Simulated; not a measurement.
# TiRb2Cl6, HSE06: a self-consistent calculation at fixed positions

Program: an electronic-structure code (development build), plane waves with its own PAW datasets. The cell is strained, with displaced atoms. It was generated, and needn't be a real material.

## Input

Lengths are in Å, energies in eV and positions fractional. Keys for the starting density, mixing and convergence are left out.

```yaml
crystal:
  lattice:
    - [0.001591, 4.956708, 4.939047]
    - [4.974939, -0.016336, 4.956973]
    - [4.927866, 4.927562, 0.030737]
  atoms:
    - { symbol: Ti, position: [0.012217, 0.000323, 0.992048] }
    - { symbol: Rb, position: [0.253252, 0.255903, 0.242147] }
    - { symbol: Rb, position: [0.743405, 0.7576, 0.750998] }
    - { symbol: Cl, position: [0.76534, 0.239645, 0.232099] }
    - { symbol: Cl, position: [0.227369, 0.778582, 0.238489] }
    - { symbol: Cl, position: [0.226076, 0.768509, 0.756114] }
    - { symbol: Cl, position: [0.768561, 0.229945, 0.768439] }
    - { symbol: Cl, position: [0.222971, 0.248834, 0.763341] }
    - { symbol: Cl, position: [0.752572, 0.751164, 0.246127] }
kpoints:
  mp_grid: { grid: [2, 2, 2], shift: [0, 0, 0] }
magnetization:
  spin_polarized: false
scf:
  occupations: { method: gaussian, width: 0.0413 }
hamiltonian:
  pseudopotentials: { kind: paw }
  xc: hse06
basis:
  ecutwfc: 420
```

## Result

The hybrid ran on the mesh above. Its free energy and density were then corrected to a 3×3×3 mesh, by adding the change that a PBE run showed between the two meshes.

- Free energy: -15536.4969 eV per cell, -1726.2774 eV per atom (its zero depends on the PAW datasets)
- Valence electrons: 72
- k-points at the start of the run: 8
- Spin: not polarised

Electrons near each atom are the smooth valence density's integral over a sphere (radii in Å: Ti 1.40, Rb 1.40, Cl 1.28). The spheres may overlap, only waves up to 11 Å⁻¹ are summed, and the values aren't ionic charges.

| Atom | Electrons |
|---|---|
| Ti 1 | 11.03 |
| Rb 2 | 7.45 |
| Rb 3 | 7.45 |
| Cl 4 | 6.26 |
| Cl 5 | 6.27 |
| Cl 6 | 6.26 |
| Cl 7 | 6.27 |
| Cl 8 | 6.28 |
| Cl 9 | 6.23 |

Long-wave Fourier components of the smooth valence density, as its integral over the cell times exp(-iG·r), in electrons:

| h k l | d, Å | Re | Im |
|---|---|---|---|
| 0 1 0 | 5.741 | 13.0 | -0.08 |
| 1 1 1 | 5.715 | 11.8 | -0.20 |
| 1 0 0 | 5.713 | 13.5 | -0.49 |
| 0 0 1 | 5.668 | 12.9 | 0.41 |
| 0 1 1 | 4.950 | 7.64 | -0.26 |
| 1 0 1 | 4.950 | 7.81 | 0.65 |
| 1 1 0 | 4.932 | 7.56 | -1.33 |
| 1 -1 0 | 3.517 | 9.75 | -0.18 |
| 1 2 1 | 3.511 | 9.25 | -1.83 |
| 2 1 1 | 3.499 | 9.45 | -1.15 |
| 0 1 -1 | 3.489 | 9.43 | -1.80 |
| 1 1 2 | 3.484 | 9.40 | 0.27 |
| 1 0 -1 | 3.477 | 9.40 | -1.64 |
| 0 2 1 | 2.999 | 6.10 | 0.26 |

This state isn't known to be the ground state.
